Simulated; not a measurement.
# F6BO2, a composed functional: a self-consistent calculation at fixed positions

Program: an electronic-structure code (development build), plane waves with its own PAW datasets. The cell is a known structure type with other elements put in, at an estimated volume. It was generated, and needn't be a real material.

## Input

Lengths are in Å, energies in eV and positions fractional. Keys for the starting density, mixing and convergence are left out.

```yaml
crystal:
  lattice:
    - [4.791849, 0.0, 0.0]
    - [-1.007215, 4.709473, 0.0]
    - [-0.058591, -0.988601, 4.756426]
  atoms:
    - { symbol: F, position: [0.0836, 0.7671, 0.6794] }
    - { symbol: F, position: [0.9164, 0.2329, 0.3206] }
    - { symbol: F, position: [0.3057, 0.9531, 0.2026] }
    - { symbol: F, position: [0.6943, 0.0469, 0.7974] }
    - { symbol: B, position: [0.0, 0.0, 0.0] }
    - { symbol: O, position: [0.5392, 0.4276, 0.5536] }
    - { symbol: O, position: [0.4608, 0.5724, 0.4464] }
    - { symbol: F, position: [0.2282, 0.3219, 0.9101] }
    - { symbol: F, position: [0.7718, 0.6781, 0.0899] }
kpoints:
  mp_grid: { grid: [4, 4, 4], shift: [0.5, 0.5, 0.0] }
magnetization:
  spin_polarized: false
scf:
  occupations: { method: fermi_dirac }
  lower_state_search: "off"
hamiltonian:
  pseudopotentials: { kind: paw }
  xc: { exchange: { rpbe: 0.41, b88: 0.59 }, correlation: pbe }
basis:
  ecutwfc: 420
```

## Result

- Free energy: -6138.4555 eV per cell, -682.0506 eV per atom (its zero depends on the PAW datasets)
- Energy extrapolated to zero smearing: -6138.3012 eV per cell
- Valence electrons: 57
- k-points at the start of the run: 32
- Spin: not polarised

Electrons near each atom are the smooth valence density's integral over a sphere (radii in Å: F 0.96, B 1.15, O 0.95). The spheres may overlap, only waves up to 11 Å⁻¹ are summed, and the values aren't ionic charges.

| Atom | Electrons |
|---|---|
| F 1 | 6.52 |
| F 2 | 6.52 |
| F 3 | 6.52 |
| F 4 | 6.52 |
| B 5 | 2.33 |
| O 6 | 6.21 |
| O 7 | 6.21 |
| F 8 | 6.52 |
| F 9 | 6.52 |

Long-wave Fourier components of the smooth valence density, as its integral over the cell times exp(-iG·r), in electrons:

| h k l | d, Å | Re | Im |
|---|---|---|---|
| 0 0 1 | 4.756 | 1.42 | 0.00 |
| 1 0 0 | 4.679 | 0.53 | 0.00 |
| 0 1 0 | 4.611 | 0.83 | 0.00 |
| 0 1 -1 | 3.709 | 7.61 | 0.00 |
| 1 -1 0 | 3.708 | 6.06 | 0.00 |
| 1 0 -1 | 3.432 | 4.75 | 0.00 |
| 1 0 1 | 3.247 | 5.03 | 0.00 |
| 1 -1 1 | 3.111 | 2.01 | 0.00 |
| 0 1 1 | 3.018 | 6.05 | 0.00 |
| 1 1 0 | 2.978 | 4.34 | 0.00 |
| 1 -1 -1 | 2.768 | 3.23 | 0.00 |
| 1 1 -1 | 2.738 | 2.19 | 0.00 |
| 0 0 2 | 2.378 | -3.70 | 0.00 |
| 1 1 1 | 2.354 | -32.9 | 0.00 |

This state isn't known to be the ground state.
